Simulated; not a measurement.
# Ba4Fe2C5Se4, PBE: a self-consistent calculation at fixed positions

Program: an electronic-structure code (development build), plane waves with its own PAW datasets. The cell is a known structure type with other elements put in, then strained and with its atoms displaced. It was generated, and needn't be a real material.

## Input

Lengths are in Å, energies in eV and positions fractional. Keys for the starting density, mixing and convergence are left out.

```yaml
crystal:
  lattice:
    - [-0.003249, -0.00243, 4.455057]
    - [5.996321, -6.007468, 2.22643]
    - [5.998072, 6.00597, -2.235149]
  atoms:
    - { symbol: Ba, position: [0.058136, 0.187639, 0.30748] }
    - { symbol: Ba, position: [0.25466, 0.689561, 0.194002] }
    - { symbol: Ba, position: [0.938294, 0.8156, 0.687874] }
    - { symbol: Ba, position: [0.751691, 0.30917, 0.813768] }
    - { symbol: Fe, position: [0.740373, 0.498978, 0.50494] }
    - { symbol: Fe, position: [0.257486, 0.495242, 0.502061] }
    - { symbol: C, position: [0.000951, 0.992768, 0.996787] }
    - { symbol: C, position: [0.31055, 0.070771, 0.672791] }
    - { symbol: C, position: [0.373584, 0.334919, 0.072507] }
    - { symbol: C, position: [0.712114, 0.923981, 0.334428] }
    - { symbol: C, position: [0.626381, 0.663005, 0.930002] }
    - { symbol: Se, position: [0.424811, 0.69163, 0.518796] }
    - { symbol: Se, position: [0.111676, 0.478267, 0.690631] }
    - { symbol: Se, position: [0.58664, 0.310731, 0.482739] }
    - { symbol: Se, position: [0.896089, 0.521975, 0.311171] }
kpoints:
  mp_grid: { grid: [4, 2, 2], shift: [0.5, 0.0, 0.0] }
magnetization:
  spin_polarized: false
scf:
  occupations: { method: fermi_dirac }
  lower_state_search: "off"
hamiltonian:
  pseudopotentials: { kind: paw }
  xc: pbe
basis:
  ecutwfc: 420
```

## Result

- Free energy: -55860.9270 eV per cell, -3724.0618 eV per atom (its zero depends on the PAW datasets)
- Energy extrapolated to zero smearing: -55860.5954 eV per cell
- Valence electrons: 156
- k-points at the start of the run: 8
- Spin: not polarised

Electrons near each atom are the smooth valence density's integral over a sphere (radii in Å: Ba 1.40, Fe 1.40, C 1.06, Se 1.40). The spheres may overlap, only waves up to 11 Å⁻¹ are summed, and the values aren't ionic charges.

| Atom | Electrons |
|---|---|
| Ba 1 | 7.48 |
| Ba 2 | 7.52 |
| Ba 3 | 7.49 |
| Ba 4 | 7.50 |
| Fe 5 | 18.74 |
| Fe 6 | 18.68 |
| C 7 | 3.03 |
| C 8 | 3.07 |
| C 9 | 3.07 |
| C 10 | 3.08 |
| C 11 | 3.06 |
| Se 12 | 16.23 |
| Se 13 | 16.21 |
| Se 14 | 16.48 |
| Se 15 | 16.05 |

Long-wave Fourier components of the smooth valence density, as its integral over the cell times exp(-iG·r), in electrons:

| h k l | d, Å | Re | Im |
|---|---|---|---|
| 0 1 0 | 8.488 | -64.4 | -0.27 |
| 0 0 1 | 8.486 | -64.8 | 0.74 |
| 0 1 -1 | 6.005 | 42.3 | 0.32 |
| 0 1 1 | 5.997 | 44.1 | -0.33 |
| 0 2 0 | 4.244 | 20.7 | 1.70 |
| 0 0 2 | 4.243 | 20.5 | -0.85 |
| 1 1 -1 | 4.178 | 5.03 | 0.30 |
| 1 0 -1 | 4.178 | 7.27 | -0.04 |
| 1 0 0 | 4.176 | 3.12 | 0.54 |
| 1 1 0 | 4.174 | 6.69 | -0.09 |
| 0 2 -1 | 3.798 | -6.78 | -2.08 |
| 0 1 -2 | 3.797 | -28.0 | -1.24 |
| 0 2 1 | 3.794 | -29.0 | -0.15 |
| 0 1 2 | 3.793 | -9.21 | 0.64 |

This state isn't known to be the ground state.
